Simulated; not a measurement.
# O6AuGd3, PBE +U: a self-consistent calculation at fixed positions

Program: an electronic-structure code (development build), plane waves with its own PAW datasets. The cell is strained, with displaced atoms. It was generated, and needn't be a real material.

## Input

Lengths are in Å, energies in eV and positions fractional. Keys for the starting density, mixing and convergence are left out.

```yaml
crystal:
  lattice:
    - [3.554246, -0.056385, -0.002745]
    - [-0.186934, 5.430635, 0.011857]
    - [-1.528835, -0.050685, 7.016822]
  symmetry: { detect: false, time_reversal: true }
  atoms:
    - { symbol: O, position: [0.125797, 0.822658, 0.803675] }
    - { symbol: O, position: [0.810358, 0.205879, 0.206155] }
    - { symbol: Au, position: [0.01622, 0.009289, 0.00855] }
    - { symbol: Gd, position: [0.983925, 0.007418, 0.507932], spin: 7.0 }
    - { symbol: O, position: [0.161887, 0.315708, 0.897157] }
    - { symbol: O, position: [0.824077, 0.701041, 0.102277] }
    - { symbol: Gd, position: [0.368399, 0.467338, 0.224215], spin: 7.0 }
    - { symbol: Gd, position: [0.621667, 0.503671, 0.772598], spin: 7.0 }
    - { symbol: O, position: [0.510632, 0.744115, 0.489588] }
    - { symbol: O, position: [0.529496, 0.259432, 0.518212] }
kpoints:
  mp_grid: { grid: [5, 4, 3], shift: [0.0, 0.5, 0.0] }
magnetization:
  spin_polarized: true
scf:
  occupations: { method: fermi_dirac, width: 0.0856 }
  lower_state_search: standard
hamiltonian:
  pseudopotentials: { kind: paw }
  xc: pbe
  hubbard:
    projectors: all-electron-ortho-atomic
    sites: [{ species: Gd, l: f, u_eff: 2.8 }]
    double_counting: amf
basis:
  ecutwfc: 420
```

## Result

- Free energy: -44561.3310 eV per cell, -4456.1331 eV per atom (its zero depends on the PAW datasets)
- Energy extrapolated to zero smearing: -44561.3310 eV per cell
- Valence electrons: 109
- k-points at the start of the run: 30
- Spin: collinear
- Total spin moment of the cell: about 7.0 μB

Electrons near each atom are the smooth valence density's integral over a sphere (radii in Å: O 0.95, Au 1.40, Gd 1.40). The spheres may overlap, only waves up to 11 Å⁻¹ are summed, and the values aren't ionic charges. The spin moments are the program's own, from other spheres that don't overlap.

| Atom | Electrons | Spin moment, μB |
|---|---|---|
| O 1 | 5.74 | 0.00 |
| O 2 | 5.72 | 0.00 |
| Au 3 | 18.48 | 0.01 |
| Gd 4 | 15.97 | -6.70 |
| O 5 | 5.79 | 0.00 |
| O 6 | 5.72 | 0.01 |
| Gd 7 | 15.89 | 6.74 |
| Gd 8 | 15.90 | 6.75 |
| O 9 | 5.72 | -0.01 |
| O 10 | 5.76 | -0.01 |

Long-wave Fourier components of the smooth valence density, as its integral over the cell times exp(-iG·r), in electrons:

| h k l | d, Å | Re | Im |
|---|---|---|---|
| 0 0 1 | 7.016 | 7.18 | 0.08 |
| 0 1 0 | 5.427 | 1.17 | -4.37 |
| 0 1 -1 | 4.310 | 1.50 | -0.35 |
| 0 1 1 | 4.275 | -9.51 | -0.26 |
| 0 0 2 | 3.508 | 6.76 | -3.02 |
| 1 0 0 | 3.468 | 8.14 | 1.90 |
| 1 0 -1 | 3.412 | 17.7 | -4.51 |
| 1 -1 0 | 2.992 | 38.6 | -0.87 |
| 0 1 -2 | 2.958 | 36.4 | 3.06 |
| 1 -1 -1 | 2.950 | -9.36 | -3.00 |
| 0 1 2 | 2.935 | 37.8 | -0.47 |
| 1 0 1 | 2.875 | 9.47 | -2.46 |
| 1 1 0 | 2.857 | 33.8 | 1.12 |
| 1 1 -1 | 2.831 | -16.2 | -3.04 |

This state isn't known to be the ground state.
